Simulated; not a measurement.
# Au4Te2O2, r2SCAN: a self-consistent calculation at fixed positions

Program: an electronic-structure code (development build), plane waves with its own PAW datasets. The cell is a known structure type with other elements put in, at an estimated volume. It was generated, and needn't be a real material.

## Input

Lengths are in Å, energies in eV and positions fractional. Keys for the starting density, mixing and convergence are left out.

```yaml
crystal:
  lattice:
    - [4.387156, 0.0, 0.0]
    - [0.0, 4.387156, 0.0]
    - [0.0, 0.0, 8.666483]
  atoms:
    - { symbol: Au, position: [0.75, 0.75, 0.16449] }
    - { symbol: Au, position: [0.25, 0.25, 0.83551] }
    - { symbol: Au, position: [0.25, 0.75, 0.5] }
    - { symbol: Au, position: [0.75, 0.25, 0.5] }
    - { symbol: Te, position: [0.25, 0.25, 0.20113] }
    - { symbol: Te, position: [0.75, 0.75, 0.79887] }
    - { symbol: O, position: [0.75, 0.75, 0.411] }
    - { symbol: O, position: [0.25, 0.25, 0.589] }
kpoints:
  mp_grid: { grid: [4, 4, 2], shift: [0.5, 0.5, 0.0] }
magnetization:
  spin_polarized: false
scf:
  occupations: { method: fermi_dirac }
  lower_state_search: "off"
hamiltonian:
  pseudopotentials: { kind: paw }
  xc: r2scan
basis:
  ecutwfc: 500
```

## Result

- Free energy: -67772.4619 eV per cell, -8471.5577 eV per atom (its zero depends on the PAW datasets)
- Energy extrapolated to zero smearing: -67772.3775 eV per cell
- Valence electrons: 120
- k-points at the start of the run: 6
- Spin: not polarised

Electrons near each atom are the smooth valence density's integral over a sphere (radii in Å: Au 1.40, Te 1.40, O 0.95). The spheres may overlap, only waves up to 11 Å⁻¹ are summed, and the values aren't ionic charges.

| Atom | Electrons |
|---|---|
| Au 1 | 17.66 |
| Au 2 | 17.66 |
| Au 3 | 17.70 |
| Au 4 | 17.70 |
| Te 5 | 13.87 |
| Te 6 | 13.87 |
| O 7 | 5.53 |
| O 8 | 5.53 |

Long-wave Fourier components of the smooth valence density, as its integral over the cell times exp(-iG·r), in electrons:

| h k l | d, Å | Re | Im |
|---|---|---|---|
| 0 0 1 | 8.666 | -18.2 | 0.00 |
| 0 0 2 | 4.333 | 0.58 | 0.00 |
| 0 1 1 | 3.914 | 7.96 | 0.00 |
| 0 1 -1 | 3.914 | -7.96 | 0.00 |
| 1 0 1 | 3.914 | 7.96 | 0.00 |
| 1 0 -1 | 3.914 | -7.96 | 0.00 |
| 1 1 0 | 3.102 | -28.0 | 0.00 |
| 1 -1 0 | 3.102 | 28.0 | 0.00 |
| 0 1 2 | 3.083 | 2.08 | 0.00 |
| 0 1 -2 | 3.083 | -2.08 | 0.00 |
| 1 0 2 | 3.083 | 2.08 | 0.00 |
| 1 0 -2 | 3.083 | -2.08 | 0.00 |
| 1 1 1 | 2.921 | -32.8 | 0.00 |
| 1 1 -1 | 2.921 | -32.8 | 0.00 |

This state isn't known to be the ground state.
